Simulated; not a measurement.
# Zr2, r2SCAN: a self-consistent calculation at fixed positions

Program: an electronic-structure code (development build), plane waves with its own PAW datasets. The cell is a known structure type with other elements put in, then strained and with its atoms displaced. It was generated, and needn't be a real material.

## Input

Lengths are in Å, energies in eV and positions fractional. Keys for the starting density, mixing and convergence are left out.

```yaml
crystal:
  lattice:
    - [1.628181, 2.845585, 0.002816]
    - [-1.629333, 2.84625, 0.012287]
    - [-0.01538, 0.014159, 5.287324]
  atoms:
    - { symbol: Zr, position: [0.393485, 0.345279, 0.228808] }
    - { symbol: Zr, position: [0.674228, 0.690052, 0.812143] }
kpoints:
  mp_grid: { grid: [6, 6, 4], shift: [0.0, 0.5, 0.5] }
magnetization:
  spin_polarized: false
scf:
  occupations: { method: fermi_dirac }
  lower_state_search: "off"
hamiltonian:
  pseudopotentials: { kind: paw }
  xc: r2scan
basis:
  ecutwfc: 500
```

## Result

- Free energy: -8389.6164 eV per cell, -4194.8082 eV per atom (its zero depends on the PAW datasets)
- Energy extrapolated to zero smearing: -8389.5891 eV per cell
- Valence electrons: 24
- k-points at the start of the run: 72
- Spin: not polarised

Electrons near each atom are the smooth valence density's integral over a sphere (radii in Å: Zr 1.40). The spheres may overlap, only waves up to 11 Å⁻¹ are summed, and the values aren't ionic charges.

| Atom | Electrons |
|---|---|
| Zr 1 | 10.05 |
| Zr 2 | 10.05 |

Long-wave Fourier components of the smooth valence density, as its integral over the cell times exp(-iG·r), in electrons:

| h k l | d, Å | Re | Im |
|---|---|---|---|
| 0 0 1 | 5.287 | 4.83 | -0.62 |
| 1 1 0 | 2.846 | -4.04 | 1.35 |
| 0 1 0 | 2.828 | -5.10 | 0.57 |
| 1 0 0 | 2.827 | -6.78 | 1.46 |
| 0 0 2 | 2.644 | -8.29 | 2.18 |
| 1 1 1 | 2.511 | 6.51 | -3.16 |
| 0 1 1 | 2.502 | -8.71 | 2.13 |
| 1 1 -1 | 2.500 | -8.94 | 1.77 |
| 1 0 -1 | 2.495 | 5.22 | -0.44 |
| 1 0 1 | 2.490 | -7.85 | 2.79 |
| 0 1 -1 | 2.486 | 6.59 | 0.12 |
| 1 1 2 | 1.942 | 3.97 | -2.61 |
| 1 0 -2 | 1.933 | 5.57 | 0.25 |
| 1 1 -2 | 1.932 | -0.56 | 0.04 |

This state isn't known to be the ground state.
